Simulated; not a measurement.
# CuFH, PBE: a self-consistent calculation at fixed positions

Program: an electronic-structure code (development build), plane waves with its own PAW datasets. The system is an isolated atom, molecule or cluster in a periodic box.

## Input

Lengths are in Å, energies in eV and positions fractional. Keys for the starting density, mixing and convergence are left out.

```yaml
crystal:
  lattice:
    - [12.384302, 0.0, 0.0]
    - [0.0, 12.384302, 0.0]
    - [0.0, 0.0, 12.384302]
  atoms:
    - { symbol: Cu, position: [0.5, 0.5, 0.5], spin: -1.16 }
    - { symbol: F, position: [0.5, 0.5, 0.644037796] }
    - { symbol: H, position: [0.5, 0.5, 0.381073903] }
kpoints:
  mp_grid: { grid: [1, 1, 1], shift: [0.0, 0.0, 0.0] }
magnetization:
  spin_polarized: true
scf:
  occupations: { method: fermi_dirac }
  lower_state_search: "off"
hamiltonian:
  pseudopotentials: { kind: paw }
  xc: pbe
basis:
  ecutwfc: 420
```

## Result

- Free energy: -7446.0841 eV per cell, -2482.0280 eV per atom (its zero depends on the PAW datasets)
- Valence electrons: 27
- Spin: collinear
- Total spin moment of the cell: about -1.0 μB

Electrons near each atom are the smooth valence density's integral over a sphere (radii in Å: Cu 1.40, F 0.96, H 0.66). The spheres may overlap, only waves up to 11 Å⁻¹ are summed, and the values aren't ionic charges. The spin moments are the program's own, from other spheres that don't overlap.

| Atom | Electrons | Spin moment, μB |
|---|---|---|
| Cu 1 | 18.64 | -0.38 |
| F 2 | 6.65 | -0.07 |
| H 3 | 0.67 | -0.04 |

Long-wave Fourier components of the smooth valence density, as its integral over the cell times exp(-iG·r), in electrons:

| h k l | d, Å | Re | Im |
|---|---|---|---|
| 0 0 1 | 12.384 | -23.4 | 4.93 |
| 0 1 0 | 12.384 | -26.5 | 0.00 |
| 1 0 0 | 12.384 | -26.5 | 0.00 |
| 0 1 1 | 8.757 | 23.0 | -4.84 |
| 0 1 -1 | 8.757 | 23.0 | 4.84 |
| 1 0 1 | 8.757 | 23.0 | -4.84 |
| 1 0 -1 | 8.757 | 23.0 | 4.84 |
| 1 1 0 | 8.757 | 26.1 | 0.00 |
| 1 -1 0 | 8.757 | 26.1 | 0.00 |
| 1 1 1 | 7.150 | -22.6 | 4.76 |
| 1 1 -1 | 7.150 | -22.6 | -4.76 |
| 1 -1 1 | 7.150 | -22.6 | 4.76 |
| 1 -1 -1 | 7.150 | -22.6 | -4.76 |
| 0 0 2 | 6.192 | 15.7 | -5.57 |

This state isn't known to be the ground state.
